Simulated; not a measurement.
# Ni4As4Se4, r2SCAN: a self-consistent calculation at fixed positions

Program: an electronic-structure code (development build), plane waves with its own PAW datasets. The cell is a slab in vacuum. It was generated, and needn't be a real material.

## Input

Lengths are in Å, energies in eV and positions fractional. Keys for the starting density, mixing and convergence are left out.

```yaml
crystal:
  lattice:
    - [5.858998, 0.0, 0.0]
    - [-0.010417, 5.855528, 0.0]
    - [0.0, 0.0, 14.840361]
  atoms:
    - { symbol: Ni, position: [0.998812, 0.006696, 0.10115] }
    - { symbol: Ni, position: [0.504969, 0.988966, 0.290775] }
    - { symbol: Ni, position: [0.501085, 0.506728, 0.103316] }
    - { symbol: Ni, position: [0.001474, 0.47773, 0.294555] }
    - { symbol: As, position: [0.632199, 0.591002, 0.335339] }
    - { symbol: As, position: [0.882173, 0.380986, 0.140336] }
    - { symbol: As, position: [0.131253, 0.864747, 0.235643] }
    - { symbol: As, position: [0.378951, 0.121077, 0.04349] }
    - { symbol: Se, position: [0.37235, 0.366645, 0.246707] }
    - { symbol: Se, position: [0.109498, 0.60458, 0.045343] }
    - { symbol: Se, position: [0.891522, 0.087927, 0.34613] }
    - { symbol: Se, position: [0.650141, 0.87201, 0.140338] }
kpoints:
  mp_grid: { grid: [3, 3, 1], shift: [0.0, 0.0, 0.0] }
magnetization:
  spin_polarized: false
scf:
  occupations: { method: gaussian, width: 0.0135 }
  lower_state_search: "off"
hamiltonian:
  pseudopotentials: { kind: paw }
  xc: r2scan
basis:
  ecutwfc: 500
```

## Result

- Free energy: -64751.8040 eV per cell, -5395.9837 eV per atom (its zero depends on the PAW datasets)
- Energy extrapolated to zero smearing: -64751.8023 eV per cell
- Valence electrons: 196
- k-points at the start of the run: 5
- Spin: not polarised

Electrons near each atom are the smooth valence density's integral over a sphere (radii in Å: Ni 1.38, As 1.40, Se 1.40). The spheres may overlap, only waves up to 11 Å⁻¹ are summed, and the values aren't ionic charges.

| Atom | Electrons |
|---|---|
| Ni 1 | 17.87 |
| Ni 2 | 17.58 |
| Ni 3 | 17.67 |
| Ni 4 | 17.69 |
| As 5 | 13.96 |
| As 6 | 14.14 |
| As 7 | 14.06 |
| As 8 | 13.83 |
| Se 9 | 15.19 |
| Se 10 | 15.06 |
| Se 11 | 15.00 |
| Se 12 | 15.16 |

Long-wave Fourier components of the smooth valence density, as its integral over the cell times exp(-iG·r), in electrons:

| h k l | d, Å | Re | Im |
|---|---|---|---|
| 0 0 1 | 14.840 | 52.8 | -143 |
| 0 0 2 | 7.420 | -41.2 | -35.7 |
| 1 0 0 | 5.859 | 4.08 | 1.72 |
| 0 1 0 | 5.856 | -1.18 | -1.31 |
| 1 0 1 | 5.450 | 7.88 | -17.1 |
| 1 0 -1 | 5.450 | -6.23 | -13.5 |
| 0 1 1 | 5.447 | -2.48 | 2.69 |
| 0 1 -1 | 5.447 | -0.82 | 1.14 |
| 0 0 3 | 4.947 | 27.9 | -17.7 |
| 1 0 2 | 4.598 | -5.27 | -7.34 |
| 1 0 -2 | 4.598 | 11.0 | -7.03 |
| 0 1 2 | 4.597 | 4.11 | 1.09 |
| 0 1 -2 | 4.597 | -3.19 | -0.55 |
| 1 -1 0 | 4.145 | 4.51 | 3.15 |

This state isn't known to be the ground state.
